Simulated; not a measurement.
# Te, PBE: a self-consistent calculation at fixed positions

Program: an electronic-structure code (development build), plane waves with its own PAW datasets. The system is an isolated atom, molecule or cluster in a periodic box.

## Input

Lengths are in Å, energies in eV and positions fractional. Keys for the starting density, mixing and convergence are left out.

```yaml
crystal:
  lattice:
    - [6.489905, 0.0, 0.0]
    - [0.0, 9.008441, 0.0]
    - [0.0, 0.0, 9.644815]
  atoms:
    - { symbol: Te, position: [0.752574, 0.11969, 0.378215] }
kpoints:
  mp_grid: { grid: [1, 1, 1], shift: [0.0, 0.0, 0.0] }
magnetization:
  spin_polarized: false
scf:
  occupations: { method: fermi_dirac }
  lower_state_search: "off"
hamiltonian:
  pseudopotentials: { kind: paw }
  xc: pbe
basis:
  ecutwfc: 420
```

## Result

- Free energy: -6977.1547 eV per cell, -6977.1547 eV per atom (its zero depends on the PAW datasets)
- Energy extrapolated to zero smearing: -6976.9640 eV per cell
- Valence electrons: 16
- k-points at the start of the run: 1
- Spin: not polarised

Electrons near each atom are the smooth valence density's integral over a sphere (radii in Å: Te 1.40). The spheres may overlap, only waves up to 11 Å⁻¹ are summed, and the values aren't ionic charges.

| Atom | Electrons |
|---|---|
| Te 1 | 13.82 |

Long-wave Fourier components of the smooth valence density, as its integral over the cell times exp(-iG·r), in electrons:

| h k l | d, Å | Re | Im |
|---|---|---|---|
| 0 0 1 | 9.645 | -10.8 | -10.4 |
| 0 1 0 | 9.008 | 10.8 | -10.1 |
| 0 1 1 | 6.583 | -14.0 | -0.18 |
| 0 1 -1 | 6.583 | -0.75 | 13.9 |
| 1 0 0 | 6.490 | 0.23 | 14.0 |
| 1 0 1 | 5.384 | 8.96 | -9.64 |
| 1 0 -1 | 5.384 | -9.27 | -9.35 |
| 1 1 0 | 5.266 | 9.07 | 9.39 |
| 1 -1 0 | 5.266 | -8.77 | 9.68 |
| 0 0 2 | 4.822 | 0.51 | 12.6 |
| 1 1 1 | 4.622 | -0.04 | -12.4 |
| 1 1 -1 | 4.622 | -12.4 | -0.46 |
| 1 -1 1 | 4.622 | 12.3 | -0.86 |
| 1 -1 -1 | 4.622 | -0.36 | -12.4 |

This state isn't known to be the ground state.
